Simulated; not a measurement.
# Rb2I6Pt, a composed functional: a self-consistent calculation at fixed positions

Program: an electronic-structure code (development build), plane waves with its own PAW datasets. The cell is strained, with displaced atoms. It was generated, and needn't be a real material.

## Input

Lengths are in Å, energies in eV and positions fractional. Keys for the starting density, mixing and convergence are left out.

```yaml
crystal:
  lattice:
    - [0.032661, 5.50899, 5.677609]
    - [5.703347, 0.148896, 5.561374]
    - [5.699107, 5.388516, 0.153136]
  atoms:
    - { symbol: Rb, position: [0.270907, 0.243335, 0.242973] }
    - { symbol: Rb, position: [0.749569, 0.753584, 0.740912] }
    - { symbol: I, position: [0.245061, 0.252763, 0.723133] }
    - { symbol: I, position: [0.769495, 0.739891, 0.258535] }
    - { symbol: I, position: [0.809457, 0.237444, 0.229768] }
    - { symbol: I, position: [0.240696, 0.759897, 0.726233] }
    - { symbol: I, position: [0.250333, 0.801578, 0.221976] }
    - { symbol: I, position: [0.713978, 0.26007, 0.805669] }
    - { symbol: Pt, position: [0.969842, 0.0117, 0.004919] }
kpoints:
  mp_grid: { grid: [3, 3, 3], shift: [0.5, 0.5, 0.5] }
magnetization:
  spin_polarized: false
scf:
  occupations: { method: fermi_dirac }
  lower_state_search: "off"
hamiltonian:
  pseudopotentials: { kind: paw }
  xc: { exchange: r2scan, correlation: pbe }
basis:
  ecutwfc: 500
```

## Result

- Free energy: -64263.1963 eV per cell, -7140.3551 eV per atom (its zero depends on the PAW datasets)
- Energy extrapolated to zero smearing: -64263.1842 eV per cell
- Valence electrons: 138
- k-points at the start of the run: 14
- Spin: not polarised

Electrons near each atom are the smooth valence density's integral over a sphere (radii in Å: Rb 1.40, I 1.40, Pt 1.40). The spheres may overlap, only waves up to 11 Å⁻¹ are summed, and the values aren't ionic charges.

| Atom | Electrons |
|---|---|
| Rb 1 | 7.47 |
| Rb 2 | 7.46 |
| I 3 | 15.08 |
| I 4 | 15.13 |
| I 5 | 15.12 |
| I 6 | 15.07 |
| I 7 | 15.12 |
| I 8 | 15.22 |
| Pt 9 | 16.99 |

Long-wave Fourier components of the smooth valence density, as the integral over the cell of the density times exp(-iG·r), in electrons:

| h k l | d, Å | Re | Im |
|---|---|---|---|
| 1 1 1 | 6.516 | 16.8 | 1.46 |
| 1 0 0 | 6.467 | 19.9 | 1.42 |
| 0 1 0 | 6.279 | 20.9 | -1.87 |
| 0 0 1 | 6.273 | 19.8 | -1.34 |
| 0 1 1 | 5.685 | 29.1 | -12.3 |
| 1 1 0 | 5.538 | 28.5 | -3.29 |
| 1 0 1 | 5.369 | 28.8 | 1.70 |
| 1 2 1 | 3.979 | -2.15 | -9.78 |
| 1 0 -1 | 3.954 | -1.57 | 15.7 |
| 2 1 1 | 3.954 | -2.50 | 0.70 |
| 1 1 2 | 3.913 | 0.57 | 6.29 |
| 1 -1 0 | 3.894 | 0.96 | -2.58 |
| 0 1 -1 | 3.763 | 1.12 | -0.88 |
| 1 2 2 | 3.429 | 22.0 | -0.86 |

This state isn't known to be the ground state.
